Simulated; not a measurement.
# SbTm, PBE: a self-consistent calculation at fixed positions

Program: an electronic-structure code (development build), plane waves with its own PAW datasets. The cell is strained, with displaced atoms. It was generated, and needn't be a real material.

## Input

Lengths are in Å, energies in eV and positions fractional. Keys for the starting density, mixing and convergence are left out.

```yaml
crystal:
  lattice:
    - [0.001145, 3.118737, 3.044007]
    - [3.106713, -0.003944, 3.049096]
    - [3.108504, 3.125617, -0.005735]
  atoms:
    - { symbol: Sb, position: [0.944988, 0.031161, 0.997094] }
    - { symbol: Tm, position: [0.494318, 0.506217, 0.460179], spin: 2.0 }
kpoints:
  mp_grid: { grid: [5, 5, 5], shift: [0.0, 0.0, 0.5] }
magnetization:
  spin_polarized: true
scf:
  occupations: { method: fermi_dirac }
hamiltonian:
  pseudopotentials: { kind: paw }
  xc: pbe
basis:
  ecutwfc: 420
```

## Result

- Free energy: -19397.8856 eV per cell, -9698.9428 eV per atom (its zero depends on the PAW datasets)
- Energy extrapolated to zero smearing: -19397.7716 eV per cell
- Valence electrons: 38
- k-points at the start of the run: 63
- Spin: collinear
- Total spin moment of the cell: about 1.5 μB

Electrons near each atom are the smooth valence density's integral over a sphere (radii in Å: Sb 1.40, Tm 1.40). The spheres may overlap, only waves up to 11 Å⁻¹ are summed, and the values aren't ionic charges. The spin moments are the program's own, from other spheres that don't overlap.

| Atom | Electrons | Spin moment, μB |
|---|---|---|
| Sb 1 | 13.28 | 0.02 |
| Tm 2 | 20.82 | 1.48 |

Long-wave Fourier components of the smooth valence density, as its integral over the cell times exp(-iG·r), in electrons:

| h k l | d, Å | Re | Im |
|---|---|---|---|
| 0 0 1 | 3.577 | -6.44 | -4.09 |
| 0 1 0 | 3.574 | -7.16 | -1.32 |
| 1 1 1 | 3.568 | -6.60 | -2.49 |
| 1 0 0 | 3.567 | -7.57 | 2.86 |
| 1 0 1 | 3.124 | 24.0 | 7.80 |
| 0 1 1 | 3.107 | 24.7 | 1.73 |
| 1 1 0 | 3.049 | 24.7 | 1.30 |
| 1 1 2 | 2.204 | 17.6 | 7.26 |
| 1 -1 0 | 2.202 | 18.2 | 4.30 |
| 0 1 -1 | 2.186 | 18.4 | -4.96 |
| 2 1 1 | 2.178 | 17.7 | 6.66 |
| 1 0 -1 | 2.177 | 18.3 | -0.61 |
| 1 2 1 | 2.176 | 18.7 | 2.41 |
| 1 0 2 | 1.881 | -4.41 | -3.61 |

This state isn't known to be the ground state. An open f shell has many self-consistent states, and a run often ends in a higher one.
